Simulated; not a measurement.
# SrO6GeTe, PBE: a self-consistent calculation at fixed positions

Program: an electronic-structure code (development build), plane waves with its own PAW datasets. The cell matches entry 1522217 of the Crystallography Open Database, at 0.999 times its volume per atom.

## Input

Lengths are in Å, energies in eV and positions fractional. Keys for the starting density, mixing and convergence are left out.

```yaml
crystal:
  lattice:
    - [2.531832, 4.385262, 0.0]
    - [-2.531832, 4.385262, 0.0]
    - [0.0, 0.0, 5.401811]
  atoms:
    - { symbol: Sr, position: [0.0, 0.0, 0.0] }
    - { symbol: O, position: [0.38, 0.625, 0.3111] }
    - { symbol: O, position: [0.995, 0.38, 0.3111] }
    - { symbol: O, position: [0.625, 0.995, 0.3111] }
    - { symbol: O, position: [0.995, 0.625, 0.6889] }
    - { symbol: O, position: [0.625, 0.38, 0.6889] }
    - { symbol: O, position: [0.38, 0.995, 0.6889] }
    - { symbol: Ge, position: [0.6667, 0.6666, 0.5] }
    - { symbol: Te, position: [0.3333, 0.3334, 0.5] }
kpoints:
  mp_grid: { grid: [4, 4, 4], shift: [0.0, 0.0, 0.0] }
magnetization:
  spin_polarized: false
scf:
  occupations: { method: fermi_dirac }
  lower_state_search: "off"
hamiltonian:
  pseudopotentials: { kind: paw }
  xc: pbe
basis:
  ecutwfc: 420
```

## Result

- Free energy: -18224.4898 eV per cell, -2024.9433 eV per atom (its zero depends on the PAW datasets)
- Energy extrapolated to zero smearing: -18224.4898 eV per cell
- Valence electrons: 76
- k-points at the start of the run: 24
- Spin: not polarised

Electrons near each atom are the smooth valence density's integral over a sphere (radii in Å: Sr 1.40, O 0.95, Ge 1.40, Te 1.40). The spheres may overlap, only waves up to 11 Å⁻¹ are summed, and the values aren't ionic charges.

| Atom | Electrons |
|---|---|
| Sr 1 | 8.01 |
| O 2 | 5.82 |
| O 3 | 5.82 |
| O 4 | 5.82 |
| O 5 | 5.82 |
| O 6 | 5.82 |
| O 7 | 5.82 |
| Ge 8 | 14.79 |
| Te 9 | 15.61 |

Long-wave Fourier components of the smooth valence density, as its integral over the cell times exp(-iG·r), in electrons:

| h k l | d, Å | Re | Im |
|---|---|---|---|
| 0 0 1 | 5.402 | -29.9 | 0.00 |
| 1 0 0 | 4.385 | -9.47 | 0.14 |
| 1 1 0 | 4.385 | -9.47 | -0.14 |
| 0 1 0 | 4.385 | -9.48 | 0.14 |
| 1 0 1 | 3.405 | 16.9 | -0.24 |
| 1 0 -1 | 3.405 | 16.9 | -0.24 |
| 1 1 1 | 3.405 | 16.9 | 0.24 |
| 1 1 -1 | 3.405 | 16.9 | 0.24 |
| 0 1 1 | 3.405 | 16.9 | -0.24 |
| 0 1 -1 | 3.405 | 16.9 | -0.24 |
| 0 0 2 | 2.701 | 3.34 | 0.00 |
| 2 1 0 | 2.532 | 8.99 | 0.00 |
| 1 -1 0 | 2.532 | 8.99 | 0.00 |
| 1 2 0 | 2.532 | 8.99 | 0.00 |

This state isn't known to be the ground state.
